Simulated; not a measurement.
# Co8B2Lu2, a composed functional: a self-consistent calculation at fixed positions

Program: an electronic-structure code (development build), plane waves with its own PAW datasets. The cell is a known structure type with other elements put in, at an estimated volume. It was generated, and needn't be a real material.

## Input

Lengths are in Å, energies in eV and positions fractional. Keys for the starting density, mixing and convergence are left out.

```yaml
crystal:
  lattice:
    - [4.835409, 0.0, 0.0]
    - [-2.417705, 4.18759, 0.0]
    - [0.0, 0.0, 6.697114]
  atoms:
    - { symbol: Co, position: [0.3333, 0.6667, 0.0] }
    - { symbol: Co, position: [0.6666, 0.3333, 0.0] }
    - { symbol: B, position: [0.3333, 0.6667, 0.5] }
    - { symbol: B, position: [0.6666, 0.3333, 0.5] }
    - { symbol: Co, position: [0.5, 0.0, 0.287] }
    - { symbol: Co, position: [0.5, 0.5, 0.287] }
    - { symbol: Co, position: [0.0, 0.5, 0.287] }
    - { symbol: Co, position: [0.0, 0.5, 0.713] }
    - { symbol: Co, position: [0.5, 0.5, 0.713] }
    - { symbol: Co, position: [0.5, 0.0, 0.713] }
    - { symbol: Lu, position: [0.0, 0.0, 0.5] }
    - { symbol: Lu, position: [0.0, 0.0, 0.0] }
kpoints:
  mp_grid: { grid: [4, 4, 3], shift: [0.0, 0.0, 0.5] }
magnetization:
  spin_polarized: false
scf:
  occupations: { method: fermi_dirac }
  lower_state_search: "off"
hamiltonian:
  pseudopotentials: { kind: paw }
  xc: { exchange: { pbe: 0.27, rpbe: 0.73 }, correlation: lda }
basis:
  ecutwfc: 420
```

## Result

- Free energy: -71241.3437 eV per cell, -5936.7786 eV per atom (its zero depends on the PAW datasets)
- Energy extrapolated to zero smearing: -71241.0505 eV per cell
- Valence electrons: 192
- k-points at the start of the run: 14
- Spin: not polarised

Electrons near each atom are the smooth valence density's integral over a sphere (radii in Å: Co 1.39, B 1.15, Lu 1.40). The spheres may overlap, only waves up to 11 Å⁻¹ are summed, and the values aren't ionic charges.

| Atom | Electrons |
|---|---|
| Co 1 | 17.11 |
| Co 2 | 17.11 |
| B 3 | 3.41 |
| B 4 | 3.41 |
| Co 5 | 17.49 |
| Co 6 | 17.49 |
| Co 7 | 17.49 |
| Co 8 | 17.49 |
| Co 9 | 17.49 |
| Co 10 | 17.49 |
| Lu 11 | 23.13 |
| Lu 12 | 23.02 |

Long-wave Fourier components of the smooth valence density, as its integral over the cell times exp(-iG·r), in electrons:

| h k l | d, Å | Re | Im |
|---|---|---|---|
| 0 0 1 | 6.697 | 4.64 | 0.00 |
| 0 1 0 | 4.188 | -5.08 | 0.00 |
| 1 0 0 | 4.188 | -5.09 | -0.01 |
| 1 -1 0 | 4.188 | -5.09 | -0.01 |
| 0 1 1 | 3.551 | -5.60 | 0.00 |
| 0 1 -1 | 3.551 | -5.60 | 0.00 |
| 1 0 1 | 3.551 | -5.62 | 0.00 |
| 1 0 -1 | 3.551 | -5.62 | 0.00 |
| 1 -1 1 | 3.551 | -5.62 | 0.00 |
| 1 -1 -1 | 3.551 | -5.62 | 0.00 |
| 0 0 2 | 3.349 | -4.87 | 0.00 |
| 0 1 2 | 2.615 | 39.7 | 0.00 |
| 0 1 -2 | 2.615 | 39.7 | 0.00 |
| 1 0 2 | 2.615 | 39.6 | 0.00 |

This state isn't known to be the ground state.
